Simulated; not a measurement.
# Rb2Mo2H5, PBE: a self-consistent calculation at fixed positions

Program: an electronic-structure code (development build), plane waves with its own PAW datasets. The cell is a known structure type with other elements put in, then strained and with its atoms displaced. It was generated, and needn't be a real material.

## Input

Lengths are in Å, energies in eV and positions fractional. Keys for the starting density, mixing and convergence are left out.

```yaml
crystal:
  lattice:
    - [-0.007363, 3.755923, 0.00765]
    - [5.565857, -1.888896, -0.020177]
    - [1.248602, -0.016148, -6.740682]
  atoms:
    - { symbol: Rb, position: [0.612756, 0.186295, 0.148841] }
    - { symbol: Rb, position: [0.381457, 0.79399, 0.85091] }
    - { symbol: Mo, position: [0.843072, 0.707813, 0.414219] }
    - { symbol: Mo, position: [0.131879, 0.287622, 0.59055] }
    - { symbol: H, position: [0.998342, 0.990322, 0.499125] }
    - { symbol: H, position: [0.675212, 0.35019, 0.524864] }
    - { symbol: H, position: [0.307135, 0.646889, 0.478859] }
    - { symbol: H, position: [0.882576, 0.744913, 0.161145] }
    - { symbol: H, position: [0.104665, 0.243953, 0.825449] }
kpoints:
  mp_grid: { grid: [5, 4, 3], shift: [0.0, 0.5, 0.5] }
magnetization:
  spin_polarized: false
scf:
  occupations: { method: fermi_dirac }
  lower_state_search: "off"
hamiltonian:
  pseudopotentials: { kind: paw }
  xc: pbe
basis:
  ecutwfc: 420
```

## Result

- Free energy: -16522.4031 eV per cell, -1835.8226 eV per atom (its zero depends on the PAW datasets)
- Energy extrapolated to zero smearing: -16522.3198 eV per cell
- Valence electrons: 51
- k-points at the start of the run: 30
- Spin: not polarised

Electrons near each atom are the smooth valence density's integral over a sphere (radii in Å: Rb 1.40, Mo 1.40, H 0.66). The spheres may overlap, only waves up to 11 Å⁻¹ are summed, and the values aren't ionic charges.

| Atom | Electrons |
|---|---|
| Rb 1 | 7.50 |
| Rb 2 | 7.50 |
| Mo 3 | 12.60 |
| Mo 4 | 12.64 |
| H 5 | 0.73 |
| H 6 | 0.69 |
| H 7 | 0.69 |
| H 8 | 0.71 |
| H 9 | 0.77 |

Long-wave Fourier components of the smooth valence density, as its integral over the cell times exp(-iG·r), in electrons:

| h k l | d, Å | Re | Im |
|---|---|---|---|
| 0 0 1 | 6.737 | -14.0 | 0.38 |
| 0 1 0 | 5.466 | -1.34 | 0.26 |
| 0 1 1 | 4.691 | 10.5 | -0.39 |
| 0 1 -1 | 3.906 | 3.05 | 0.46 |
| 1 -1 0 | 3.555 | 3.12 | 1.01 |
| 1 0 0 | 3.549 | 4.84 | 0.75 |
| 0 0 2 | 3.369 | 6.09 | -0.32 |
| 1 -1 -1 | 3.231 | -1.52 | -0.06 |
| 1 0 1 | 3.215 | 0.12 | 0.03 |
| 0 1 2 | 3.139 | -23.4 | -0.06 |
| 1 0 -1 | 3.069 | -23.2 | -1.47 |
| 1 -1 1 | 3.064 | -22.7 | -0.35 |
| 0 2 0 | 2.733 | -18.8 | -1.06 |
| 0 2 1 | 2.713 | -1.51 | -0.96 |

This state isn't known to be the ground state.
